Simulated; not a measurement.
# Se4Sc4, r2SCAN: a self-consistent calculation at fixed positions

Program: an electronic-structure code (development build), plane waves with its own PAW datasets. The cell is strained, with displaced atoms. It was generated, and needn't be a real material.

## Input

Lengths are in Å, energies in eV and positions fractional. Keys for the starting density, mixing and convergence are left out.

```yaml
crystal:
  lattice:
    - [-2.771237, -0.003077, 2.770826]
    - [2.777403, -5.556605, 2.783146]
    - [2.773246, 5.546294, 2.766681]
  atoms:
    - { symbol: Se, position: [0.965425, 0.238276, 0.753349] }
    - { symbol: Se, position: [0.981026, 0.753513, 0.258711] }
    - { symbol: Se, position: [0.51149, 0.249396, 0.260853] }
    - { symbol: Se, position: [0.447138, 0.757623, 0.733525] }
    - { symbol: Sc, position: [0.971043, 0.979995, 0.998136] }
    - { symbol: Sc, position: [0.041237, 0.510154, 0.506336] }
    - { symbol: Sc, position: [0.529581, 0.96771, 0.503522] }
    - { symbol: Sc, position: [0.489147, 0.524429, 0.001401] }
kpoints:
  mp_grid: { grid: [5, 3, 3], shift: [0.5, 0.0, 0.0] }
magnetization:
  spin_polarized: false
scf:
  occupations: { method: gaussian, width: 0.1968 }
  lower_state_search: "off"
hamiltonian:
  pseudopotentials: { kind: paw }
  xc: r2scan
basis:
  ecutwfc: 500
```

## Result

- Free energy: -30488.6024 eV per cell, -3811.0753 eV per atom (its zero depends on the PAW datasets)
- Energy extrapolated to zero smearing: -30488.5628 eV per cell
- Valence electrons: 108
- k-points at the start of the run: 23
- Spin: not polarised

Electrons near each atom are the smooth valence density's integral over a sphere (radii in Å: Se 1.40, Sc 1.40). The spheres may overlap, only waves up to 11 Å⁻¹ are summed, and the values aren't ionic charges.

| Atom | Electrons |
|---|---|
| Se 1 | 15.20 |
| Se 2 | 15.33 |
| Se 3 | 15.18 |
| Se 4 | 15.39 |
| Sc 5 | 9.49 |
| Sc 6 | 9.56 |
| Sc 7 | 9.66 |
| Sc 8 | 9.44 |

Long-wave Fourier components of the smooth valence density, as the integral over the cell of the density times exp(-iG·r), in electrons:

| h k l | d, Å | Re | Im |
|---|---|---|---|
| 0 1 0 | 6.417 | 2.02 | 5.16 |
| 0 0 1 | 6.401 | -2.98 | 0.59 |
| 0 1 -1 | 5.551 | 0.13 | -2.82 |
| 0 1 1 | 3.925 | 0.09 | -0.07 |
| 1 0 0 | 3.919 | 0.09 | 1.36 |
| 0 2 -1 | 3.351 | 1.48 | -3.04 |
| 1 1 0 | 3.346 | 6.30 | 4.50 |
| 0 1 -2 | 3.344 | -5.09 | 3.54 |
| 1 0 -1 | 3.344 | -1.93 | 0.83 |
| 1 -1 0 | 3.343 | -4.82 | 5.12 |
| 1 0 1 | 3.341 | 5.11 | 2.38 |
| 0 2 0 | 3.209 | -20.1 | 1.27 |
| 1 1 -1 | 3.204 | -18.7 | -7.52 |
| 0 0 2 | 3.201 | -18.6 | 0.15 |

This state isn't known to be the ground state.
